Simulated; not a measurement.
# Ce3Mg3Pd3, a composed functional: a self-consistent calculation at fixed positions

Program: an electronic-structure code (development build), plane waves with its own PAW datasets. The cell is a crystal's, with a point defect. It was generated, and needn't be a real material.

## Input

Lengths are in Å, energies in eV and positions fractional. Keys for the starting density, mixing and convergence are left out.

```yaml
crystal:
  lattice:
    - [3.885887, 6.735169, 0.003274]
    - [-3.886169, 6.735332, 0.002499]
    - [0.000415, 0.001783, 4.157412]
  atoms:
    - { symbol: Ce, position: [0.579223, 0.403744, 0.513606] }
    - { symbol: Ce, position: [0.437758, 0.982633, 0.463058] }
    - { symbol: Mg, position: [0.992453, 0.57594, 0.523572] }
    - { symbol: Pd, position: [0.994342, 0.005829, 0.5142] }
    - { symbol: Ce, position: [0.22612, 0.794975, 0.017384] }
    - { symbol: Mg, position: [0.758481, 0.989507, 0.020538] }
    - { symbol: Mg, position: [0.003306, 0.254452, 0.962515] }
    - { symbol: Pd, position: [0.326567, 0.296514, 0.039803] }
    - { symbol: Pd, position: [0.659524, 0.690481, 0.963096] }
kpoints:
  mp_grid: { grid: [3, 3, 4], shift: [0.0, 0.0, 0.5] }
magnetization:
  spin_polarized: false
scf:
  occupations: { method: fermi_dirac, width: 0.0105 }
  lower_state_search: "off"
hamiltonian:
  pseudopotentials: { kind: paw }
  xc: { exchange: { b88: 0.69, rpw86: 0.31 }, correlation: vwn5 }
basis:
  ecutwfc: 420
```

## Result

- Free energy: -47012.7414 eV per cell, -5223.6379 eV per atom (its zero depends on the PAW datasets)
- Energy extrapolated to zero smearing: -47012.7363 eV per cell
- Valence electrons: 120
- k-points at the start of the run: 18
- Spin: not polarised

Electrons near each atom are the smooth valence density's integral over a sphere (radii in Å: Ce 1.40, Mg 1.40, Pd 1.40). The spheres may overlap, only waves up to 11 Å⁻¹ are summed, and the values aren't ionic charges.

| Atom | Electrons |
|---|---|
| Ce 1 | 9.31 |
| Ce 2 | 9.45 |
| Mg 3 | 8.78 |
| Pd 4 | 17.47 |
| Ce 5 | 9.55 |
| Mg 6 | 9.03 |
| Mg 7 | 9.00 |
| Pd 8 | 17.31 |
| Pd 9 | 17.34 |

Long-wave Fourier components of the smooth valence density, as the integral over the cell of the density times exp(-iG·r), in electrons:

| h k l | d, Å | Re | Im |
|---|---|---|---|
| 1 1 0 | 6.735 | -3.13 | -2.95 |
| 0 1 0 | 6.732 | 10.9 | -0.51 |
| 1 0 0 | 6.732 | 2.66 | 0.54 |
| 0 0 1 | 4.157 | 14.7 | 1.26 |
| 1 2 0 | 3.888 | 28.1 | 2.93 |
| 2 1 0 | 3.888 | 23.2 | 0.38 |
| 1 -1 0 | 3.886 | 25.8 | 2.51 |
| 1 1 1 | 3.539 | -12.1 | -1.41 |
| 1 0 1 | 3.538 | -20.3 | 4.38 |
| 0 1 1 | 3.538 | -10.1 | -4.94 |
| 0 1 -1 | 3.537 | -3.07 | 0.96 |
| 1 1 -1 | 3.536 | -24.6 | -4.75 |
| 1 0 -1 | 3.536 | -8.42 | -4.89 |
| 2 2 0 | 3.368 | 12.6 | -1.49 |

This state isn't known to be the ground state. Spin polarisation was switched off, and a magnetic state may lie much lower.
